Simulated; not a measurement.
# O3FeLa, r2SCAN: a self-consistent calculation at fixed positions

Program: an electronic-structure code (development build), plane waves with its own PAW datasets. The cell is a crystal's, with a point defect. It was generated, and needn't be a real material.

## Input

Lengths are in Å, energies in eV and positions fractional. Keys for the starting density, mixing and convergence are left out.

```yaml
crystal:
  lattice:
    - [3.895212, 0.017277, 0.009996]
    - [0.017277, 3.915727, 0.043288]
    - [0.009996, 0.043288, 3.946982]
  atoms:
    - { symbol: O, position: [0.462893, 0.467456, 0.486877] }
    - { symbol: O, position: [0.494572, 0.496633, 0.008004] }
    - { symbol: Fe, position: [0.050102, 0.476077, 0.496624] }
    - { symbol: O, position: [0.531335, 0.018288, 0.488874] }
    - { symbol: La, position: [0.988662, 0.977373, 0.001188] }
kpoints:
  mp_grid: { grid: [5, 5, 5], shift: [0.0, 0.5, 0.0] }
magnetization:
  spin_polarized: false
scf:
  occupations: { method: gaussian, width: 0.0184 }
  lower_state_search: "off"
hamiltonian:
  pseudopotentials: { kind: paw }
  xc: r2scan
basis:
  ecutwfc: 500
```

## Result

- Free energy: -12450.0489 eV per cell, -2490.0098 eV per atom (its zero depends on the PAW datasets)
- Energy extrapolated to zero smearing: -12450.0484 eV per cell
- Valence electrons: 45
- k-points at the start of the run: 63
- Spin: not polarised

Electrons near each atom are the smooth valence density's integral over a sphere (radii in Å: O 0.95, Fe 1.40, La 1.40). The spheres may overlap, only waves up to 11 Å⁻¹ are summed, and the values aren't ionic charges.

| Atom | Electrons |
|---|---|
| O 1 | 5.64 |
| O 2 | 5.51 |
| Fe 3 | 16.68 |
| O 4 | 5.52 |
| La 5 | 8.28 |

Long-wave Fourier components of the smooth valence density, as the integral over the cell of the density times exp(-iG·r), in electrons:

| h k l | d, Å | Re | Im |
|---|---|---|---|
| 0 0 1 | 3.946 | -12.0 | -1.31 |
| 0 1 0 | 3.915 | -11.9 | -2.74 |
| 1 0 0 | 3.895 | 3.31 | -3.96 |
| 0 1 1 | 2.810 | 9.77 | 3.75 |
| 1 0 1 | 2.779 | -3.28 | 4.25 |
| 1 1 0 | 2.773 | -3.60 | 5.83 |
| 1 0 -1 | 2.765 | -3.10 | 3.13 |
| 0 1 -1 | 2.749 | 9.79 | 2.83 |
| 1 -1 0 | 2.749 | -2.34 | 5.30 |
| 1 1 1 | 2.290 | 15.6 | -3.50 |
| 1 -1 -1 | 2.268 | 14.1 | -4.83 |
| 1 1 -1 | 2.249 | 14.8 | -3.45 |
| 1 -1 1 | 2.243 | 14.1 | -4.84 |
| 0 0 2 | 1.973 | 18.2 | 0.90 |

This state isn't known to be the ground state. Spin polarisation was switched off, and a magnetic state may lie much lower.
